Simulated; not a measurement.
# Li4Mn2Ge2O8, r2SCAN +U: a self-consistent calculation at fixed positions

Program: an electronic-structure code (development build), plane waves with its own PAW datasets. The cell is a known structure type with other elements put in, at an estimated volume. It was generated, and needn't be a real material.

## Input

Lengths are in Å, energies in eV and positions fractional. Keys for the starting density, mixing and convergence are left out.

```yaml
crystal:
  lattice:
    - [6.390453, 0.0, 0.0]
    - [0.0, 5.433297, 0.0]
    - [0.0, 0.0, 5.029219]
  atoms:
    - { symbol: Li, position: [0.7503, 0.8312, 0.995] }
    - { symbol: Li, position: [0.7497, 0.1688, 0.495] }
    - { symbol: Li, position: [0.2497, 0.8312, 0.995] }
    - { symbol: Li, position: [0.2503, 0.1688, 0.495] }
    - { symbol: Mn, position: [0.5, 0.33172, 0.9968] }
    - { symbol: Mn, position: [0.0, 0.66828, 0.4968] }
    - { symbol: Ge, position: [0.0, 0.3209, 0.9851] }
    - { symbol: Ge, position: [0.5, 0.6791, 0.4851] }
    - { symbol: O, position: [0.5, 0.6868, 0.1569] }
    - { symbol: O, position: [0.0, 0.3132, 0.6569] }
    - { symbol: O, position: [0.5, 0.3867, 0.5804] }
    - { symbol: O, position: [0.0, 0.6133, 0.0804] }
    - { symbol: O, position: [0.7887, 0.1799, 0.0979] }
    - { symbol: O, position: [0.7113, 0.8201, 0.5979] }
    - { symbol: O, position: [0.2113, 0.1799, 0.0979] }
    - { symbol: O, position: [0.2887, 0.8201, 0.5979] }
kpoints:
  mp_grid: { grid: [3, 4, 4], shift: [0.5, 0.5, 0.0] }
magnetization:
  spin_polarized: false
scf:
  occupations: { method: fermi_dirac, width: 0.0115 }
  lower_state_search: "off"
hamiltonian:
  pseudopotentials: { kind: paw }
  xc: r2scan
  hubbard:
    projectors: all-electron-ortho-atomic
    sites: [{ species: Mn, l: d, u_eff: 6.62 }]
basis:
  ecutwfc: 500
```

## Result

- Free energy: -21779.7257 eV per cell, -1361.2329 eV per atom (its zero depends on the PAW datasets)
- Energy extrapolated to zero smearing: -21779.7219 eV per cell
- Valence electrons: 118
- k-points at the start of the run: 12
- Spin: not polarised

Electrons near each atom are the smooth valence density's integral over a sphere (radii in Å: Li 1.40, Mn 1.40, Ge 1.40, O 0.95). The spheres may overlap, only waves up to 11 Å⁻¹ are summed, and the values aren't ionic charges.

| Atom | Electrons |
|---|---|
| Li 1 | 3.53 |
| Li 2 | 3.53 |
| Li 3 | 3.53 |
| Li 4 | 3.53 |
| Mn 5 | 14.27 |
| Mn 6 | 14.27 |
| Ge 7 | 16.52 |
| Ge 8 | 16.52 |
| O 9 | 5.90 |
| O 10 | 5.90 |
| O 11 | 5.88 |
| O 12 | 5.88 |
| O 13 | 5.89 |
| O 14 | 5.89 |
| O 15 | 5.89 |
| O 16 | 5.89 |

Eigenvalues of the Hubbard occupation matrices (for one spin):

- Mn 5 3d: 0.06 0.07 0.58 1.00 1.00
- Mn 6 3d: 0.06 0.07 0.58 1.00 1.00

Long-wave Fourier components of the smooth valence density, as its integral over the cell times exp(-iG·r), in electrons:

| h k l | d, Å | Re | Im |
|---|---|---|---|
| 0 1 0 | 5.433 | -21.7 | 0.00 |
| 1 1 0 | 4.139 | 0.00 | -6.46 |
| 1 -1 0 | 4.139 | 0.00 | 6.46 |
| 1 0 1 | 3.952 | 5.40 | 2.29 |
| 1 0 -1 | 3.952 | 5.40 | -2.29 |
| 0 1 1 | 3.691 | 2.43 | -35.4 |
| 0 1 -1 | 3.691 | -2.43 | -35.4 |
| 1 1 1 | 3.196 | -0.52 | -1.26 |
| 1 1 -1 | 3.196 | -0.52 | 1.26 |
| 1 -1 1 | 3.196 | -0.52 | -1.26 |
| 1 -1 -1 | 3.196 | -0.52 | 1.26 |
| 2 0 0 | 3.195 | 35.2 | 0.00 |
| 2 1 0 | 2.754 | -37.5 | 0.00 |
| 2 -1 0 | 2.754 | -37.5 | 0.00 |

This state isn't known to be the ground state.
